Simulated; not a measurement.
# NSnCa3, HSE06: a self-consistent calculation at fixed positions

Program: an electronic-structure code (development build), plane waves with its own PAW datasets. The cell matches entry 1527235 of the Crystallography Open Database, at 1.018 times its volume per atom.

## Input

Lengths are in Å, energies in eV and positions fractional. Keys for the starting density, mixing and convergence are left out.

```yaml
crystal:
  lattice:
    - [4.975697, 0.0, 0.0]
    - [0.0, 4.975697, 0.0]
    - [0.0, 0.0, 4.975697]
  atoms:
    - { symbol: "N", position: [0.0, 0.0, 0.0] }
    - { symbol: Sn, position: [0.5, 0.5, 0.5] }
    - { symbol: Ca, position: [0.0, 0.5, 0.5] }
    - { symbol: Ca, position: [0.5, 0.0, 0.5] }
    - { symbol: Ca, position: [0.5, 0.5, 0.0] }
kpoints:
  mp_grid: { grid: [2, 2, 2], shift: [0, 0, 0] }
magnetization:
  spin_polarized: false
scf:
  occupations: { method: fermi_dirac, width: 0.0546 }
hamiltonian:
  pseudopotentials: { kind: paw }
  xc: hse06
basis:
  ecutwfc: 420
```

## Result

The hybrid ran on the mesh above. Its free energy and density were then corrected to a 4×4×4 mesh, by adding the change that a PBE run showed between the two meshes.

- Free energy: -11856.1088 eV per cell, -2371.2218 eV per atom (its zero depends on the PAW datasets)
- Valence electrons: 49
- k-points at the start of the run: 4
- Spin: not polarised

Electrons near each atom are the smooth valence density's integral over a sphere (radii in Å: N 1.02, Sn 1.40, Ca 1.40). The spheres may overlap, only waves up to 11 Å⁻¹ are summed, and the values aren't ionic charges.

| Atom | Electrons |
|---|---|
| N 1 | 4.26 |
| Sn 2 | 13.24 |
| Ca 3 | 8.75 |
| Ca 4 | 8.75 |
| Ca 5 | 8.75 |

Long-wave Fourier components of the smooth valence density, as its integral over the cell times exp(-iG·r), in electrons:

| h k l | d, Å | Re | Im |
|---|---|---|---|
| 0 0 1 | 4.976 | -14.6 | 0.00 |
| 0 1 0 | 4.976 | -14.6 | 0.00 |
| 1 0 0 | 4.976 | -14.6 | 0.00 |
| 0 1 1 | 3.518 | 7.13 | 0.00 |
| 0 1 -1 | 3.518 | 7.13 | 0.00 |
| 1 0 1 | 3.518 | 7.13 | 0.00 |
| 1 0 -1 | 3.518 | 7.13 | 0.00 |
| 1 1 0 | 3.518 | 7.13 | 0.00 |
| 1 -1 0 | 3.518 | 7.13 | 0.00 |
| 1 1 1 | 2.873 | 11.6 | 0.00 |
| 1 1 -1 | 2.873 | 11.6 | 0.00 |
| 1 -1 1 | 2.873 | 11.6 | 0.00 |
| 1 -1 -1 | 2.873 | 11.6 | 0.00 |
| 0 0 2 | 2.488 | 23.5 | 0.00 |

This state isn't known to be the ground state.
